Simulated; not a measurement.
# TmFe2O4, PBE +U: a self-consistent calculation at fixed positions

Program: an electronic-structure code (development build), plane waves with its own PAW datasets. The cell is a known structure type with other elements put in, then strained and with its atoms displaced. It was generated, and needn't be a real material.

## Input

Lengths are in Å, energies in eV and positions fractional. Keys for the starting density, mixing and convergence are left out.

```yaml
crystal:
  lattice:
    - [3.531929, 0.005048, 0.048394]
    - [-1.761593, 3.097812, -0.015251]
    - [0.115612, -2.041588, 8.663448]
  atoms:
    - { symbol: Tm, position: [0.04664, 0.031041, 0.001327], spin: 2.0 }
    - { symbol: Fe, position: [0.171222, 0.383207, 0.65172], spin: 4.0 }
    - { symbol: Fe, position: [0.812426, 0.501622, 0.339838], spin: 4.0 }
    - { symbol: O, position: [0.134009, 0.299812, 0.389189] }
    - { symbol: O, position: [0.925063, 0.773337, 0.642486] }
    - { symbol: O, position: [0.3457, 0.585055, 0.906545] }
    - { symbol: O, position: [0.649164, 0.390413, 0.117157] }
kpoints:
  mp_grid: { grid: [6, 6, 2], shift: [0.5, 0.5, 0.5] }
magnetization:
  spin_polarized: true
scf:
  occupations: { method: gaussian, width: 0.0293 }
  lower_state_search: full
hamiltonian:
  pseudopotentials: { kind: paw }
  xc: pbe
  hubbard:
    projectors: all-electron-ortho-atomic
    sites:
      - { species: Fe, l: d, u_eff: 3.7 }
      - { species: Tm, l: f, u_eff: 6.47 }
basis:
  ecutwfc: 420
```

## Result

- Free energy: -24140.3027 eV per cell, -3448.6147 eV per atom (its zero depends on the PAW datasets)
- Energy extrapolated to zero smearing: -24140.3022 eV per cell
- Valence electrons: 79
- k-points at the start of the run: 36
- Spin: collinear
- Total spin moment of the cell: about 2.1 μB

Electrons near each atom are the smooth valence density's integral over a sphere (radii in Å: Tm 1.40, Fe 1.40, O 0.95). The spheres may overlap, only waves up to 11 Å⁻¹ are summed, and the values aren't ionic charges. The spin moments are the program's own, from other spheres that don't overlap.

| Atom | Electrons | Spin moment, μB |
|---|---|---|
| Tm 1 | 21.09 | 1.93 |
| Fe 2 | 15.34 | 3.53 |
| Fe 3 | 15.75 | -3.27 |
| O 4 | 5.72 | -0.17 |
| O 5 | 5.66 | 0.23 |
| O 6 | 5.74 | 0.07 |
| O 7 | 5.75 | -0.10 |

Long-wave Fourier components of the smooth valence density, as its integral over the cell times exp(-iG·r), in electrons:

| h k l | d, Å | Re | Im |
|---|---|---|---|
| 0 0 1 | 8.667 | 5.86 | -0.49 |
| 0 0 2 | 4.333 | 11.0 | -1.15 |
| 0 1 -1 | 3.076 | 24.6 | -2.64 |
| 1 0 0 | 3.060 | 26.6 | -5.47 |
| 1 -1 0 | 3.036 | 19.1 | -0.83 |
| 0 1 0 | 3.020 | -12.5 | -10.8 |
| 1 -1 1 | 2.997 | -4.97 | 3.97 |
| 1 0 -1 | 2.972 | -16.9 | -5.63 |
| 0 0 3 | 2.889 | 39.4 | 0.24 |
| 1 0 1 | 2.806 | 17.5 | -1.20 |
| 0 1 -2 | 2.792 | 23.3 | 2.85 |
| 1 -1 -1 | 2.750 | 29.4 | -8.59 |
| 0 1 1 | 2.670 | 16.6 | 5.33 |
| 1 -1 2 | 2.665 | 18.7 | -3.94 |

This state isn't known to be the ground state. An open f shell has many self-consistent states, and a run often ends in a higher one.
